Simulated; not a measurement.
# SiCaO4Li2, PBE: a self-consistent calculation at fixed positions

Program: an electronic-structure code (development build), plane waves with its own PAW datasets. The cell is disordered. It was generated, and needn't be a real material.

## Input

Lengths are in Å, energies in eV and positions fractional. Keys for the starting density, mixing and convergence are left out.

```yaml
crystal:
  lattice:
    - [3.902039, 0.046264, -0.121848]
    - [0.152838, 4.341833, -0.619594]
    - [-0.285326, -0.520613, 5.223009]
  atoms:
    - { symbol: Si, position: [0.836285, 0.645713, 0.026681] }
    - { symbol: Ca, position: [0.211841, 0.250203, 0.692674] }
    - { symbol: O, position: [0.931648, 0.849468, 0.38689] }
    - { symbol: O, position: [0.505524, 0.960203, 0.328344] }
    - { symbol: O, position: [0.179311, 0.792956, 0.836591] }
    - { symbol: O, position: [0.370138, 0.357115, 0.29468] }
    - { symbol: Li, position: [0.617352, 0.707773, 0.618572] }
    - { symbol: Li, position: [0.858464, 0.19119, 0.175803] }
kpoints:
  mp_grid: { grid: [5, 4, 4], shift: [0.5, 0.5, 0.0] }
magnetization:
  spin_polarized: false
scf:
  occupations: { method: fermi_dirac }
  lower_state_search: "off"
hamiltonian:
  pseudopotentials: { kind: paw }
  xc: pbe
basis:
  ecutwfc: 420
```

## Result

- Free energy: -5128.8030 eV per cell, -641.1004 eV per atom (its zero depends on the PAW datasets)
- Energy extrapolated to zero smearing: -5128.7721 eV per cell
- Valence electrons: 44
- k-points at the start of the run: 40
- Spin: not polarised

Electrons near each atom are the smooth valence density's integral over a sphere (radii in Å: Si 1.40, Ca 1.40, O 0.95, Li 1.40). The spheres may overlap, only waves up to 11 Å⁻¹ are summed, and the values aren't ionic charges.

| Atom | Electrons |
|---|---|
| Si 1 | 3.59 |
| Ca 2 | 8.72 |
| O 3 | 5.61 |
| O 4 | 5.48 |
| O 5 | 5.62 |
| O 6 | 5.48 |
| Li 7 | 3.35 |
| Li 8 | 3.46 |

Long-wave Fourier components of the smooth valence density, as the integral over the cell of the density times exp(-iG·r), in electrons:

| h k l | d, Å | Re | Im |
|---|---|---|---|
| 0 0 1 | 5.088 | -6.31 | -2.52 |
| 0 1 0 | 4.258 | 5.04 | 0.96 |
| 1 0 0 | 3.888 | 0.59 | -8.18 |
| 0 1 -1 | 3.729 | -2.19 | 3.96 |
| 1 0 -1 | 3.210 | -5.15 | -5.17 |
| 1 0 1 | 2.981 | 9.73 | 4.98 |
| 0 1 1 | 2.940 | -3.78 | -2.15 |
| 1 1 0 | 2.917 | -4.88 | 4.67 |
| 1 -1 0 | 2.827 | 6.77 | -1.08 |
| 1 1 -1 | 2.811 | -1.03 | -2.79 |
| 1 -1 1 | 2.586 | -5.33 | -0.33 |
| 0 0 2 | 2.544 | -10.6 | 6.33 |
| 0 1 -2 | 2.455 | 7.35 | 0.89 |
| 1 -1 -1 | 2.371 | -7.33 | -1.94 |

This state isn't known to be the ground state.
